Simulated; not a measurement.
# Sb2PdW2, a composed functional: a self-consistent calculation at fixed positions

Program: an electronic-structure code (development build), plane waves with its own PAW datasets. The cell is a known structure type with other elements put in, at an estimated volume. It was generated, and needn't be a real material.

## Input

Lengths are in Å, energies in eV and positions fractional. Keys for the starting density, mixing and convergence are left out.

```yaml
crystal:
  lattice:
    - [1.875571, 3.248578, 0.0]
    - [-1.875571, 3.248578, 0.0]
    - [0.0, -2.165719, 8.968869]
  atoms:
    - { symbol: Sb, position: [0.39, 0.39, 0.17] }
    - { symbol: Sb, position: [0.5988, 0.5988, 0.7964] }
    - { symbol: Pd, position: [0.208, 0.208, 0.624] }
    - { symbol: W, position: [0.779, 0.779, 0.337] }
    - { symbol: W, position: [0.9951, 0.9951, 0.9853] }
kpoints:
  mp_grid: { grid: [6, 6, 2], shift: [0.5, 0.5, 0.5] }
magnetization:
  spin_polarized: false
scf:
  occupations: { method: fermi_dirac }
  lower_state_search: "off"
hamiltonian:
  pseudopotentials: { kind: paw }
  xc: { exchange: r2scan, correlation: pbe }
basis:
  ecutwfc: 500
```

## Result

- Free energy: -40766.4923 eV per cell, -8153.2985 eV per atom (its zero depends on the PAW datasets)
- Energy extrapolated to zero smearing: -40766.3928 eV per cell
- Valence electrons: 76
- k-points at the start of the run: 21
- Spin: not polarised

Electrons near each atom are the smooth valence density's integral over a sphere (radii in Å: Sb 1.40, Pd 1.40, W 1.40). The spheres may overlap, only waves up to 11 Å⁻¹ are summed, and the values aren't ionic charges.

| Atom | Electrons |
|---|---|
| Sb 1 | 13.62 |
| Sb 2 | 13.33 |
| Pd 3 | 17.22 |
| W 4 | 12.17 |
| W 5 | 12.40 |

Long-wave Fourier components of the smooth valence density, as its integral over the cell times exp(-iG·r), in electrons:

| h k l | d, Å | Re | Im |
|---|---|---|---|
| 0 0 1 | 8.969 | 4.69 | 3.32 |
| 0 0 2 | 4.484 | -10.2 | -7.08 |
| 1 0 0 | 3.225 | -2.33 | -4.45 |
| 0 1 0 | 3.225 | -2.33 | -4.45 |
| 1 1 -1 | 3.225 | -2.33 | 4.45 |
| 1 0 -1 | 3.158 | -5.20 | 2.57 |
| 0 1 -1 | 3.158 | -5.20 | 2.57 |
| 1 1 0 | 3.158 | -5.20 | -2.56 |
| 0 0 3 | 2.990 | 6.67 | 4.99 |
| 1 0 1 | 2.925 | 3.08 | 4.12 |
| 0 1 1 | 2.925 | 3.08 | 4.12 |
| 1 1 -2 | 2.925 | 3.08 | -4.12 |
| 1 0 -2 | 2.781 | 38.5 | -5.31 |
| 0 1 -2 | 2.781 | 38.5 | -5.31 |

This state isn't known to be the ground state.
